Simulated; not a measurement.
# LaS4Rb2, a composed functional: a self-consistent calculation at fixed positions

Program: an electronic-structure code (development build), plane waves with its own PAW datasets. The cell is a crystal's, with a point defect. It was generated, and needn't be a real material.

## Input

Lengths are in Å, energies in eV and positions fractional. Keys for the starting density, mixing and convergence are left out.

```yaml
crystal:
  lattice:
    - [6.43174, 3.956531, -0.091296]
    - [-2.106523, 3.891769, -0.018674]
    - [2.07931, 1.243181, 7.591954]
  atoms:
    - { symbol: La, position: [0.498611, 0.990912, 0.499971] }
    - { symbol: S, position: [0.269778, 0.503203, 0.694267] }
    - { symbol: S, position: [0.768915, 0.004885, 0.699908] }
    - { symbol: S, position: [0.221724, 0.00985, 0.302234] }
    - { symbol: S, position: [0.733736, 0.4975, 0.293767] }
    - { symbol: Rb, position: [0.001617, 0.990362, 0.998632] }
    - { symbol: Rb, position: [0.505581, 0.510305, 0.994455] }
kpoints:
  mp_grid: { grid: [3, 4, 3], shift: [0.0, 0.0, 0.5] }
magnetization:
  spin_polarized: false
scf:
  occupations: { method: methfessel_paxton, width: 0.0234 }
  lower_state_search: "off"
hamiltonian:
  pseudopotentials: { kind: paw }
  xc: { exchange: r2scan, correlation: pbe }
total_charge: -1
basis:
  ecutwfc: 500
```

## Result

- Free energy: -16446.1345 eV per cell, -2349.4478 eV per atom (its zero depends on the PAW datasets)
- Energy extrapolated to zero smearing: -16446.1346 eV per cell
- Valence electrons: 54
- k-points at the start of the run: 19
- Spin: not polarised

Electrons near each atom are the smooth valence density's integral over a sphere (radii in Å: La 1.40, S 1.32, Rb 1.40). The spheres may overlap, only waves up to 11 Å⁻¹ are summed, and the values aren't ionic charges.

| Atom | Electrons |
|---|---|
| La 1 | 8.10 |
| S 2 | 5.28 |
| S 3 | 5.14 |
| S 4 | 5.12 |
| S 5 | 5.27 |
| Rb 6 | 7.49 |
| Rb 7 | 7.50 |

Long-wave Fourier components of the smooth valence density, as its integral over the cell times exp(-iG·r), in electrons:

| h k l | d, Å | Re | Im |
|---|---|---|---|
| 0 0 1 | 7.620 | -0.55 | 0.23 |
| 1 0 0 | 7.211 | -8.36 | 0.19 |
| 1 0 1 | 6.224 | 8.14 | 0.10 |
| 1 0 -1 | 4.608 | 6.46 | 1.05 |
| 0 1 0 | 4.418 | 6.28 | 0.75 |
| 1 0 2 | 3.868 | -5.73 | -0.39 |
| 1 1 0 | 3.864 | 7.24 | -0.66 |
| 0 1 -1 | 3.835 | -5.29 | 0.48 |
| 0 0 2 | 3.810 | 4.15 | 0.07 |
| 0 1 1 | 3.810 | -5.71 | 0.42 |
| 2 0 1 | 3.704 | 5.93 | -0.34 |
| 1 -1 0 | 3.678 | 6.98 | 0.13 |
| 1 1 1 | 3.676 | 1.61 | 0.31 |
| 2 0 0 | 3.605 | 1.95 | -0.60 |

This state isn't known to be the ground state.
